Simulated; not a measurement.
# Sr2Co2O6, PBE +U: a self-consistent calculation at fixed positions

Program: an electronic-structure code (development build), plane waves with its own PAW datasets. The cell matches entry 1551939 of the Crystallography Open Database, at 1.042 times its volume per atom.

## Input

Lengths are in Å, energies in eV and positions fractional. Keys for the starting density, mixing and convergence are left out.

```yaml
crystal:
  lattice:
    - [3.88209302, 0.0, 0.0]
    - [0.0, 7.76418604, 0.0]
    - [0.0, 0.0, 3.88209302]
  atoms:
    - { symbol: Sr, position: [0.0, 0.0, 0.0] }
    - { symbol: Sr, position: [0.0, 0.5, 0.0] }
    - { symbol: Co, position: [0.5, 0.25, 0.5], spin: 3.0 }
    - { symbol: Co, position: [0.5, 0.75, 0.5], spin: 3.0 }
    - { symbol: O, position: [0.5, 0.25, 0.0] }
    - { symbol: O, position: [0.5, 0.75, 0.0] }
    - { symbol: O, position: [0.0, 0.25, 0.5] }
    - { symbol: O, position: [0.0, 0.75, 0.5] }
    - { symbol: O, position: [0.5, 0.0, 0.5] }
    - { symbol: O, position: [0.5, 0.5, 0.5] }
kpoints:
  mp_grid: { grid: [5, 3, 5], shift: [0.0, 0.5, 0.0] }
magnetization:
  spin_polarized: true
scf:
  occupations: { method: methfessel_paxton, width: 0.0384 }
hamiltonian:
  pseudopotentials: { kind: paw }
  xc: pbe
  hubbard: { projectors: atomic, sites: [{ species: Co, l: d, u_eff: 5.17 }] }
basis:
  ecutwfc: 420
```

## Result

- Free energy: -20741.0256 eV per cell, -2074.1026 eV per atom (its zero depends on the PAW datasets)
- Energy extrapolated to zero smearing: -20741.0256 eV per cell
- Valence electrons: 90
- k-points at the start of the run: 38 (the crystal's symmetry wasn't imposed)
- Spin: collinear
- Total spin moment of the cell: about 2.0 μB

Electrons near each atom are the smooth valence density's integral over a sphere (radii in Å: Sr 1.40, Co 1.39, O 0.95). The spheres may overlap, only waves up to 11 Å⁻¹ are summed, and the values aren't ionic charges. The spin moments are the program's own, from other spheres that don't overlap.

| Atom | Electrons | Spin moment, μB |
|---|---|---|
| Sr 1 | 8.05 | 0.01 |
| Sr 2 | 8.05 | 0.01 |
| Co 3 | 17.45 | 1.89 |
| Co 4 | 17.45 | 1.89 |
| O 5 | 5.61 | -0.34 |
| O 6 | 5.61 | -0.34 |
| O 7 | 5.61 | -0.34 |
| O 8 | 5.61 | -0.34 |
| O 9 | 5.61 | -0.30 |
| O 10 | 5.61 | -0.30 |

Long-wave Fourier components of the smooth valence density, as its integral over the cell times exp(-iG·r), in electrons:

| h k l | d, Å | Re | Im |
|---|---|---|---|
| 0 0 1 | 3.882 | -25.6 | 0.00 |
| 0 2 0 | 3.882 | -25.6 | 0.00 |
| 1 0 0 | 3.882 | -25.6 | 0.00 |
| 0 1 1 | 3.472 | 0.00 | 0.02 |
| 0 1 -1 | 3.472 | 0.00 | -0.02 |
| 0 2 1 | 2.745 | 23.4 | 0.00 |
| 0 2 -1 | 2.745 | 23.4 | 0.00 |
| 1 0 1 | 2.745 | 23.5 | 0.00 |
| 1 0 -1 | 2.745 | 23.5 | 0.00 |
| 1 2 0 | 2.745 | 23.4 | 0.00 |
| 1 -2 0 | 2.745 | 23.5 | 0.00 |
| 1 1 1 | 2.588 | 0.00 | 0.04 |
| 1 1 -1 | 2.588 | 0.00 | -0.04 |
| 1 -1 1 | 2.588 | 0.00 | -0.07 |

This state isn't known to be the ground state.
